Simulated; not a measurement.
# Na2MgC2O6, a composed functional: a self-consistent calculation at fixed positions

Program: an electronic-structure code (development build), plane waves with its own PAW datasets. The cell matches entry 9000298 of the Crystallography Open Database, at 1.005 times its volume per atom.

## Input

Lengths are in Å, energies in eV and positions fractional. Keys for the starting density, mixing and convergence are left out.

```yaml
crystal:
  lattice:
    - [4.949499, 0.0, 0.0]
    - [-2.474749, 4.286394, 0.0]
    - [-2.474749, 1.428795, 5.476968]
  atoms:
    - { symbol: Na, position: [0.196, 0.804, 0.588] }
    - { symbol: Na, position: [0.804, 0.196, 0.412] }
    - { symbol: Mg, position: [0.0, 0.0, 0.0] }
    - { symbol: C, position: [0.41, 0.59, 0.23] }
    - { symbol: C, position: [0.59, 0.41, 0.77] }
    - { symbol: O, position: [0.703, 0.682, 0.23] }
    - { symbol: O, position: [0.318, 0.791, 0.23] }
    - { symbol: O, position: [0.209, 0.297, 0.23] }
    - { symbol: O, position: [0.297, 0.318, 0.77] }
    - { symbol: O, position: [0.682, 0.209, 0.77] }
    - { symbol: O, position: [0.791, 0.703, 0.77] }
kpoints:
  mp_grid: { grid: [4, 4, 4], shift: [0.0, 0.0, 0.0] }
magnetization:
  spin_polarized: false
scf:
  occupations: { method: fermi_dirac }
  lower_state_search: "off"
hamiltonian:
  pseudopotentials: { kind: paw }
  xc: { exchange: { rpw86: 0.6, b88: 0.4 }, correlation: pbe }
basis:
  ecutwfc: 420
```

## Result

- Free energy: -8856.3114 eV per cell, -805.1192 eV per atom (its zero depends on the PAW datasets)
- Energy extrapolated to zero smearing: -8856.3114 eV per cell
- Valence electrons: 72
- k-points at the start of the run: 14
- Spin: not polarised

Electrons near each atom are the smooth valence density's integral over a sphere (radii in Å: Na 1.40, Mg 1.40, C 1.06, O 0.95). The spheres may overlap, only waves up to 11 Å⁻¹ are summed, and the values aren't ionic charges.

| Atom | Electrons |
|---|---|
| Na 1 | 8.33 |
| Na 2 | 8.33 |
| Mg 3 | 9.65 |
| C 4 | 5.98 |
| C 5 | 5.98 |
| O 6 | 6.00 |
| O 7 | 6.00 |
| O 8 | 6.00 |
| O 9 | 6.00 |
| O 10 | 6.00 |
| O 11 | 6.00 |

Long-wave Fourier components of the smooth valence density, as its integral over the cell times exp(-iG·r), in electrons:

| h k l | d, Å | Re | Im |
|---|---|---|---|
| 0 0 1 | 5.477 | 0.12 | 0.00 |
| 0 1 0 | 4.148 | 3.79 | 0.00 |
| 1 0 0 | 4.148 | 3.79 | 0.00 |
| 1 -1 -1 | 4.148 | 3.79 | 0.00 |
| 1 0 -1 | 3.800 | 7.26 | 0.00 |
| 1 -1 0 | 3.800 | 7.26 | 0.00 |
| 0 1 1 | 3.800 | 7.26 | 0.00 |
| 0 1 -1 | 2.966 | -1.29 | 0.00 |
| 1 0 1 | 2.966 | -1.29 | 0.00 |
| 1 -1 -2 | 2.966 | -1.29 | 0.00 |
| 0 0 2 | 2.739 | -15.7 | 0.00 |
| 0 1 2 | 2.608 | 27.7 | 0.00 |
| 1 0 -2 | 2.608 | 27.7 | 0.00 |
| 1 -1 1 | 2.608 | 27.7 | 0.00 |

This state isn't known to be the ground state.
